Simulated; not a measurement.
# ZnSO6La2, r2SCAN: a self-consistent calculation at fixed positions

Program: an electronic-structure code (development build), plane waves with its own PAW datasets. The cell is a known structure type with other elements put in, at an estimated volume, with no exact symmetry. It was generated, and needn't be a real material.

## Input

Lengths are in Å, energies in eV and positions fractional. Keys for the starting density, mixing and convergence are left out.

```yaml
crystal:
  lattice:
    - [-0.02168277, 4.14419099, 4.0707809]
    - [4.11555263, -0.00318572, 4.05228385]
    - [4.10141963, 4.11156094, 0.01094627]
  atoms:
    - { symbol: Zn, position: [0.506392, 0.486496, 0.50209] }
    - { symbol: S, position: [0.0031, 0.994964, 0.001803] }
    - { symbol: O, position: [0.729126, 0.271378, 0.27539] }
    - { symbol: O, position: [0.277155, 0.736447, 0.27153] }
    - { symbol: O, position: [0.275574, 0.727645, 0.723619] }
    - { symbol: O, position: [0.727719, 0.283154, 0.723382] }
    - { symbol: O, position: [0.268289, 0.284783, 0.724706] }
    - { symbol: O, position: [0.725718, 0.71413, 0.285971] }
    - { symbol: La, position: [0.249595, 0.241838, 0.254588] }
    - { symbol: La, position: [0.732064, 0.741383, 0.758374] }
kpoints:
  mp_grid: { grid: [4, 4, 4], shift: [0.5, 0.0, 0.0] }
magnetization:
  spin_polarized: false
scf:
  occupations: { method: fermi_dirac }
  lower_state_search: "off"
hamiltonian:
  pseudopotentials: { kind: paw }
  xc: r2scan
basis:
  ecutwfc: 500
```

## Result

- Free energy: -20173.5701 eV per cell, -2017.3570 eV per atom (its zero depends on the PAW datasets)
- Energy extrapolated to zero smearing: -20173.5533 eV per cell
- Valence electrons: 76
- k-points at the start of the run: 32
- Spin: not polarised

Electrons near each atom are the smooth valence density's integral over a sphere (radii in Å: Zn 1.40, S 1.32, O 0.95, La 1.40). The spheres may overlap, only waves up to 11 Å⁻¹ are summed, and the values aren't ionic charges.

| Atom | Electrons |
|---|---|
| Zn 1 | 13.59 |
| S 2 | 4.83 |
| O 3 | 5.63 |
| O 4 | 5.59 |
| O 5 | 5.59 |
| O 6 | 5.62 |
| O 7 | 5.63 |
| O 8 | 5.62 |
| La 9 | 7.91 |
| La 10 | 7.92 |

Long-wave Fourier components of the smooth valence density, as its integral over the cell times exp(-iG·r), in electrons:

| h k l | d, Å | Re | Im |
|---|---|---|---|
| 1 0 0 | 4.764 | -11.4 | 0.32 |
| 0 1 0 | 4.735 | -11.4 | -0.65 |
| 1 1 1 | 4.731 | -10.5 | -0.13 |
| 0 0 1 | 4.714 | -11.3 | 0.12 |
| 1 0 1 | 4.129 | 12.2 | -1.11 |
| 0 1 1 | 4.119 | 12.1 | -0.25 |
| 1 1 0 | 4.056 | 12.4 | -1.99 |
| 1 -1 0 | 2.929 | 9.76 | -1.22 |
| 2 1 1 | 2.904 | 9.72 | 1.23 |
| 1 1 2 | 2.904 | 9.82 | 0.39 |
| 1 0 -1 | 2.893 | 9.75 | -0.07 |
| 1 2 1 | 2.888 | 9.72 | 0.99 |
| 0 1 -1 | 2.883 | 9.95 | 1.96 |
| 2 0 1 | 2.497 | -3.39 | 0.64 |

This state isn't known to be the ground state.
